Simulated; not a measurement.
# Yb2Si4, PBE: a self-consistent calculation at fixed positions

Program: an electronic-structure code (development build), plane waves with its own PAW datasets. The cell is disordered. It was generated, and needn't be a real material.

## Input

Lengths are in Å, energies in eV and positions fractional. Keys for the starting density, mixing and convergence are left out.

```yaml
crystal:
  lattice:
    - [4.95003, 0.298392, -0.086966]
    - [0.151732, 4.531537, -0.162085]
    - [-0.990064, 0.338374, 4.573246]
  atoms:
    - { symbol: Yb, position: [0.229215, 0.771367, 0.527915] }
    - { symbol: Yb, position: [0.020908, 0.308561, 0.090422] }
    - { symbol: Si, position: [0.845127, 0.834185, 0.846116] }
    - { symbol: Si, position: [0.539402, 0.645797, 0.063164] }
    - { symbol: Si, position: [0.476142, 0.159351, 0.888223] }
    - { symbol: Si, position: [0.669826, 0.179005, 0.496103] }
kpoints:
  mp_grid: { grid: [4, 4, 4], shift: [0.0, 0.5, 0.5] }
magnetization:
  spin_polarized: false
scf:
  occupations: { method: fermi_dirac }
  lower_state_search: "off"
hamiltonian:
  pseudopotentials: { kind: paw }
  xc: pbe
basis:
  ecutwfc: 420
```

## Result

- Free energy: -30132.0465 eV per cell, -5022.0077 eV per atom (its zero depends on the PAW datasets)
- Energy extrapolated to zero smearing: -30131.9690 eV per cell
- Valence electrons: 64
- k-points at the start of the run: 32
- Spin: not polarised

Electrons near each atom are the smooth valence density's integral over a sphere (radii in Å: Yb 1.40, Si 1.40). The spheres may overlap, only waves up to 11 Å⁻¹ are summed, and the values aren't ionic charges.

| Atom | Electrons |
|---|---|
| Yb 1 | 22.31 |
| Yb 2 | 22.47 |
| Si 3 | 4.07 |
| Si 4 | 3.75 |
| Si 5 | 3.97 |
| Si 6 | 3.60 |

Long-wave Fourier components of the smooth valence density, as its integral over the cell times exp(-iG·r), in electrons:

| h k l | d, Å | Re | Im |
|---|---|---|---|
| 1 0 0 | 4.809 | 18.1 | -18.2 |
| 0 0 1 | 4.566 | 0.24 | -4.64 |
| 0 1 0 | 4.511 | -2.44 | 0.96 |
| 1 0 -1 | 3.766 | 10.5 | 24.5 |
| 1 1 0 | 3.474 | 9.11 | -13.3 |
| 0 1 1 | 3.297 | -19.5 | -23.3 |
| 1 -1 0 | 3.132 | -19.8 | 11.4 |
| 0 1 -1 | 3.128 | 3.45 | -32.8 |
| 1 0 1 | 2.989 | 12.0 | 5.75 |
| 1 1 -1 | 2.946 | -14.2 | -18.5 |
| 1 -1 -1 | 2.839 | 3.89 | 17.4 |
| 1 1 1 | 2.614 | -29.6 | -5.61 |
| 2 0 0 | 2.404 | 0.26 | -7.17 |
| 1 -1 1 | 2.385 | 19.7 | 14.5 |

This state isn't known to be the ground state.
